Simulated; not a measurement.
# Pt2Si2V, a composed functional: a self-consistent calculation at fixed positions

Program: an electronic-structure code (development build), plane waves with its own PAW datasets. The cell is a known structure type with other elements put in, then strained and with its atoms displaced. It was generated, and needn't be a real material.

## Input

Lengths are in Å, energies in eV and positions fractional. Keys for the starting density, mixing and convergence are left out.

```yaml
crystal:
  lattice:
    - [0.054197, 3.966437, 0.118225]
    - [4.064265, 0.054197, 0.080605]
    - [1.966223, 1.8739, -4.685589]
  atoms:
    - { symbol: Pt, position: [0.76443, 0.254624, 0.492256] }
    - { symbol: Pt, position: [0.23716, 0.765323, 0.497571] }
    - { symbol: Si, position: [0.363115, 0.383303, 0.253079] }
    - { symbol: Si, position: [0.621813, 0.62026, 0.759801] }
    - { symbol: V, position: [0.994648, 0.01168, 0.999777] }
kpoints:
  mp_grid: { grid: [3, 3, 2], shift: [0, 0, 0] }
magnetization:
  spin_polarized: false
scf:
  occupations: { method: gaussian, width: 0.1019 }
hamiltonian:
  pseudopotentials: { kind: paw }
  xc:
    exchange: pbe
    correlation: pbe
    exx: { coeff: 0.459, omega: 0.23 }
basis:
  ecutwfc: 420
```

## Result

The hybrid ran on the mesh above. Its free energy and density were then corrected to a 5×5×4 mesh, by adding the change that a PBE run showed between the two meshes.

- Free energy: -29239.3238 eV per cell, -5847.8648 eV per atom (its zero depends on the PAW datasets)
- Valence electrons: 57
- k-points at the start of the run: 10
- Spin: not polarised

Electrons near each atom are the smooth valence density's integral over a sphere (radii in Å: Pt 1.40, Si 1.40, V 1.40). The spheres may overlap, only waves up to 11 Å⁻¹ are summed, and the values aren't ionic charges.

| Atom | Electrons |
|---|---|
| Pt 1 | 17.55 |
| Pt 2 | 17.54 |
| Si 3 | 4.24 |
| Si 4 | 4.01 |
| V 5 | 11.64 |

Long-wave Fourier components of the smooth valence density, as its integral over the cell times exp(-iG·r), in electrons:

| h k l | d, Å | Re | Im |
|---|---|---|---|
| 0 0 1 | 4.776 | -18.5 | -0.94 |
| 0 1 0 | 3.790 | 7.75 | -0.73 |
| 1 0 0 | 3.735 | 9.30 | 0.20 |
| 0 1 1 | 3.687 | 5.73 | -0.52 |
| 1 0 1 | 3.586 | 5.12 | 0.27 |
| 1 1 1 | 2.872 | -11.0 | 0.44 |
| 1 -1 0 | 2.800 | -10.8 | -0.23 |
| 1 0 -1 | 2.554 | 6.21 | 0.37 |
| 0 1 -1 | 2.553 | 7.70 | -0.50 |
| 1 1 0 | 2.539 | 25.5 | -1.53 |
| 0 1 2 | 2.461 | 8.81 | -0.55 |
| 1 -1 -1 | 2.431 | 23.9 | 1.17 |
| 1 0 2 | 2.415 | 8.24 | 0.28 |
| 1 -1 1 | 2.401 | 23.6 | 2.24 |

This state isn't known to be the ground state.
